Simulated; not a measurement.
# TiLa, r2SCAN with spin-orbit coupling: a self-consistent calculation at fixed positions

Program: an electronic-structure code (development build), plane waves with its own PAW datasets. The cell is a known structure type with other elements put in, at an estimated volume. It was generated, and needn't be a real material.

## Input

Lengths are in Å, energies in eV and positions fractional. Keys for the starting density, mixing and convergence are left out.

```yaml
crystal:
  lattice:
    - [3.696424, 0.0, 0.0]
    - [0.0, 3.696424, 0.0]
    - [0.0, 0.0, 3.696424]
  atoms:
    - { symbol: Ti, position: [0.0, 0.0, 0.0] }
    - { symbol: La, position: [0.5, 0.5, 0.5] }
kpoints:
  mp_grid: { grid: [5, 5, 5], shift: [0.5, 0.5, 0.5] }
magnetization:
  noncollinear: true
  spin_orbit: true
scf:
  occupations: { method: fermi_dirac }
hamiltonian:
  pseudopotentials: { kind: paw_fr }
  xc: r2scan
basis:
  ecutwfc: 500
```

## Result

- Free energy: -8753.4390 eV per cell, -4376.7195 eV per atom (its zero depends on the PAW datasets)
- Energy extrapolated to zero smearing: -8753.3838 eV per cell
- Valence electrons: 23
- k-points at the start of the run: 10
- Spin: spinor wavefunctions, with every site's spin moment under 0.01 μB

Electrons near each atom are the smooth valence density's integral over a sphere (radii in Å: Ti 1.40, La 1.40). The spheres may overlap, only waves up to 11 Å⁻¹ are summed, and the values aren't ionic charges.

| Atom | Electrons |
|---|---|
| Ti 1 | 10.69 |
| La 2 | 8.39 |

Long-wave Fourier components of the smooth valence density, as its integral over the cell times exp(-iG·r), in electrons:

| h k l | d, Å | Re | Im |
|---|---|---|---|
| 0 0 1 | 3.696 | 2.97 | 0.00 |
| 0 1 0 | 3.696 | 2.97 | 0.00 |
| 1 0 0 | 3.696 | 2.97 | 0.00 |
| 0 1 1 | 2.614 | 9.41 | 0.00 |
| 0 1 -1 | 2.614 | 9.41 | 0.00 |
| 1 0 1 | 2.614 | 9.41 | 0.00 |
| 1 0 -1 | 2.614 | 9.41 | 0.00 |
| 1 1 0 | 2.614 | 9.41 | 0.00 |
| 1 -1 0 | 2.614 | 9.41 | 0.00 |
| 1 1 1 | 2.134 | 3.35 | 0.00 |
| 1 1 -1 | 2.134 | 3.35 | 0.00 |
| 1 -1 1 | 2.134 | 3.35 | 0.00 |
| 1 -1 -1 | 2.134 | 3.35 | 0.00 |
| 0 0 2 | 1.848 | 5.37 | 0.00 |

A later search on this cell and these settings reached a lower state, so the state above isn't the ground state.
